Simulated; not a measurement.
# PbCu6O8, PBE +U: a self-consistent calculation at fixed positions

Program: an electronic-structure code (development build), plane waves with its own PAW datasets. The cell matches entry 9007697 of the Crystallography Open Database, at 1.005 times its volume per atom.

## Input

Lengths are in Å, energies in eV and positions fractional. Keys for the starting density, mixing and convergence are left out.

```yaml
crystal:
  lattice:
    - [0.0, 4.66423089, 4.66423089]
    - [4.66423089, 0.0, 4.66423089]
    - [4.66423089, 4.66423089, 0.0]
  atoms:
    - { symbol: Pb, position: [0.0, 0.0, 0.0], spin: 0.0 }
    - { symbol: Cu, position: [0.0, 0.0, 0.5], spin: 1.0 }
    - { symbol: Cu, position: [0.5, 0.5, 0.0], spin: 1.0 }
    - { symbol: Cu, position: [0.5, 0.0, 0.0], spin: 1.0 }
    - { symbol: Cu, position: [0.0, 0.5, 0.5], spin: -1.0 }
    - { symbol: Cu, position: [0.5, 0.0, 0.5], spin: -1.0 }
    - { symbol: Cu, position: [0.0, 0.5, 0.0], spin: -1.0 }
    - { symbol: O, position: [0.145, 0.145, 0.145], spin: 0.0 }
    - { symbol: O, position: [0.435, 0.855, 0.855], spin: 0.0 }
    - { symbol: O, position: [0.145, 0.145, 0.565], spin: 0.0 }
    - { symbol: O, position: [0.855, 0.435, 0.855], spin: 0.0 }
    - { symbol: O, position: [0.565, 0.145, 0.145], spin: 0.0 }
    - { symbol: O, position: [0.855, 0.855, 0.855], spin: 0.0 }
    - { symbol: O, position: [0.145, 0.565, 0.145], spin: 0.0 }
    - { symbol: O, position: [0.855, 0.855, 0.435], spin: 0.0 }
kpoints:
  mp_grid: { grid: [4, 4, 4], shift: [0.0, 0.0, 0.0] }
magnetization:
  spin_polarized: true
scf:
  occupations: { method: fermi_dirac }
hamiltonian:
  pseudopotentials: { kind: paw }
  xc: pbe
  hubbard:
    projectors: all-electron-ortho-atomic
    sites: [{ species: Cu, l: d, u_eff: 3.31 }]
basis:
  ecutwfc: 420
```

## Result

- Free energy: -56182.4838 eV per cell, -3745.4989 eV per atom (its zero depends on the PAW datasets)
- Energy extrapolated to zero smearing: -56182.4614 eV per cell
- Valence electrons: 176
- k-points at the start of the run: 24
- Spin: collinear
- Total spin moment of the cell: about 0.0 μB

Electrons near each atom are the smooth valence density's integral over a sphere (radii in Å: Pb 1.40, Cu 1.40, O 0.95). The spheres may overlap, only waves up to 11 Å⁻¹ are summed, and the values aren't ionic charges. The spin moments are the program's own, from other spheres that don't overlap.

| Atom | Electrons | Spin moment, μB |
|---|---|---|
| Pb 1 | 11.86 | 0.00 |
| Cu 2 | 19.04 | 0.48 |
| Cu 3 | 19.04 | 0.48 |
| Cu 4 | 19.04 | 0.48 |
| Cu 5 | 19.04 | -0.48 |
| Cu 6 | 19.04 | -0.48 |
| Cu 7 | 19.04 | -0.48 |
| O 8 | 5.64 | 0.07 |
| O 9 | 5.64 | 0.07 |
| O 10 | 5.64 | -0.07 |
| O 11 | 5.64 | -0.07 |
| O 12 | 5.64 | 0.07 |
| O 13 | 5.64 | 0.07 |
| O 14 | 5.64 | -0.07 |
| O 15 | 5.64 | -0.07 |

Long-wave Fourier components of the smooth valence density, as its integral over the cell times exp(-iG·r), in electrons:

| h k l | d, Å | Re | Im |
|---|---|---|---|
| 0 0 1 | 5.386 | 21.3 | 0.00 |
| 0 1 0 | 5.386 | 21.3 | 0.00 |
| 1 0 0 | 5.386 | 21.3 | 0.00 |
| 1 1 1 | 5.386 | 21.3 | 0.00 |
| 0 1 1 | 4.664 | -33.8 | 0.00 |
| 1 0 1 | 4.664 | -33.8 | 0.00 |
| 1 1 0 | 4.664 | -33.8 | 0.00 |
| 0 1 -1 | 3.298 | -19.5 | 0.00 |
| 1 0 -1 | 3.298 | -19.6 | 0.00 |
| 1 1 2 | 3.298 | -19.6 | 0.00 |
| 1 -1 0 | 3.298 | -19.6 | 0.00 |
| 1 2 1 | 3.298 | -19.6 | 0.00 |
| 2 1 1 | 3.298 | -19.5 | 0.00 |
| 1 1 -1 | 2.813 | -4.81 | 0.00 |

This state isn't known to be the ground state.
